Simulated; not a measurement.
# Ti2S2, a composed functional: a self-consistent calculation at fixed positions

Program: an electronic-structure code (development build), plane waves with its own PAW datasets. The cell is a known structure type with other elements put in, at an estimated volume. It was generated, and needn't be a real material.

## Input

Lengths are in Å, energies in eV and positions fractional. Keys for the starting density, mixing and convergence are left out.

```yaml
crystal:
  lattice:
    - [0.0, 2.871005, 2.871005]
    - [5.74201, 0.0, 5.74201]
    - [2.871005, 2.871005, 0.0]
  atoms:
    - { symbol: Ti, position: [0.0, 0.0, 0.0], spin: 1.0 }
    - { symbol: Ti, position: [0.0, 0.5, 0.0], spin: 1.0 }
    - { symbol: S, position: [0.25, 0.125, 0.25] }
    - { symbol: S, position: [0.25, 0.625, 0.25] }
kpoints:
  mp_grid: { grid: [5, 3, 5], shift: [0.5, 0.5, 0.5] }
magnetization:
  spin_polarized: true
scf:
  occupations: { method: fermi_dirac }
hamiltonian:
  pseudopotentials: { kind: paw }
  xc: { exchange: r2scan, correlation: pbe }
basis:
  ecutwfc: 500
```

## Result

- Free energy: -6824.7712 eV per cell, -1706.1928 eV per atom (its zero depends on the PAW datasets)
- Energy extrapolated to zero smearing: -6824.7024 eV per cell
- Valence electrons: 36
- k-points at the start of the run: 24
- Spin: collinear
- Total spin moment of the cell: about 4.0 μB

Electrons near each atom are the smooth valence density's integral over a sphere (radii in Å: Ti 1.40, S 1.32). The spheres may overlap, only waves up to 11 Å⁻¹ are summed, and the values aren't ionic charges. The spin moments are the program's own, from other spheres that don't overlap.

| Atom | Electrons | Spin moment, μB |
|---|---|---|
| Ti 1 | 10.77 | 1.45 |
| Ti 2 | 10.77 | 1.45 |
| S 3 | 5.52 | -0.04 |
| S 4 | 5.52 | -0.04 |

Long-wave Fourier components of the smooth valence density, as its integral over the cell times exp(-iG·r), in electrons:

| h k l | d, Å | Re | Im |
|---|---|---|---|
| 0 0 1 | 3.315 | 15.6 | -6.35 |
| 0 2 0 | 3.315 | 15.6 | -6.34 |
| 1 0 0 | 3.315 | 15.6 | -6.35 |
| 1 2 1 | 3.315 | 15.6 | 6.35 |
| 0 2 1 | 2.871 | 9.31 | 0.00 |
| 1 0 1 | 2.871 | 9.31 | 0.00 |
| 1 2 0 | 2.871 | 9.31 | 0.00 |
| 0 2 -1 | 2.030 | 11.7 | 0.00 |
| 1 0 -1 | 2.030 | 11.7 | 0.00 |
| 1 2 2 | 2.030 | 11.7 | 0.00 |
| 1 4 1 | 2.030 | 11.7 | 0.00 |
| 1 -2 0 | 2.030 | 11.7 | 0.00 |
| 2 2 1 | 2.030 | 11.7 | 0.00 |
| 0 2 2 | 1.731 | 7.97 | 0.42 |

This state isn't known to be the ground state.
